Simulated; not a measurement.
# W2Co2B2, a composed functional: a self-consistent calculation at fixed positions

Program: an electronic-structure code (development build), plane waves with its own PAW datasets. The cell is a known structure type with other elements put in, at an estimated volume. It was generated, and needn't be a real material.

## Input

Lengths are in Å, energies in eV and positions fractional. Keys for the starting density, mixing and convergence are left out.

```yaml
crystal:
  lattice:
    - [3.08074658, 0.0, 0.0]
    - [1.54037329, -6.69049153, 0.0]
    - [0.0, 0.0, -2.9849062]
  atoms:
    - { symbol: W, position: [0.91002, 0.17996, 0.75] }
    - { symbol: W, position: [0.08998, 0.82004, 0.25] }
    - { symbol: Co, position: [0.30058, 0.39884, 0.25] }
    - { symbol: Co, position: [0.69942, 0.60116, 0.75] }
    - { symbol: B, position: [0.4645, 0.071, 0.25] }
    - { symbol: B, position: [0.5355, 0.929, 0.75] }
kpoints:
  mp_grid: { grid: [6, 3, 6], shift: [0.5, 0.5, 0.5] }
magnetization:
  spin_polarized: false
scf:
  occupations: { method: cold, width: 0.0302 }
  lower_state_search: "off"
hamiltonian:
  pseudopotentials: { kind: paw }
  xc: { exchange: { b88: 0.44, pbe: 0.56 }, correlation: pbe }
basis:
  ecutwfc: 420
```

## Result

- Free energy: -31374.5843 eV per cell, -5229.0974 eV per atom (its zero depends on the PAW datasets)
- Energy extrapolated to zero smearing: -31374.5843 eV per cell
- Valence electrons: 68
- k-points at the start of the run: 27
- Spin: not polarised

Electrons near each atom are the smooth valence density's integral over a sphere (radii in Å: W 1.40, Co 1.39, B 1.15). The spheres may overlap, only waves up to 11 Å⁻¹ are summed, and the values aren't ionic charges.

| Atom | Electrons |
|---|---|
| W 1 | 12.97 |
| W 2 | 12.97 |
| Co 3 | 17.11 |
| Co 4 | 17.11 |
| B 5 | 3.70 |
| B 6 | 3.70 |

Long-wave Fourier components of the smooth valence density, as the integral over the cell of the density times exp(-iG·r), in electrons:

| h k l | d, Å | Re | Im |
|---|---|---|---|
| 0 1 0 | 6.691 | -10.6 | 0.00 |
| 0 2 0 | 3.345 | -0.58 | 0.00 |
| 1 0 0 | 3.002 | 1.75 | 0.00 |
| 1 1 0 | 3.002 | 1.75 | 0.00 |
| 0 1 1 | 2.726 | -3.52 | 0.00 |
| 0 1 -1 | 2.726 | 3.52 | 0.00 |
| 1 2 0 | 2.535 | 15.6 | 0.00 |
| 1 -1 0 | 2.535 | 15.6 | 0.00 |
| 0 3 0 | 2.230 | -1.92 | 0.00 |
| 0 2 1 | 2.227 | 26.1 | 0.00 |
| 0 2 -1 | 2.227 | -26.1 | 0.00 |
| 1 0 1 | 2.117 | -23.9 | 0.00 |
| 1 0 -1 | 2.117 | 23.9 | 0.00 |
| 1 1 1 | 2.117 | 23.9 | 0.00 |

This state isn't known to be the ground state. Spin polarisation was switched off, and a magnetic state may lie much lower.
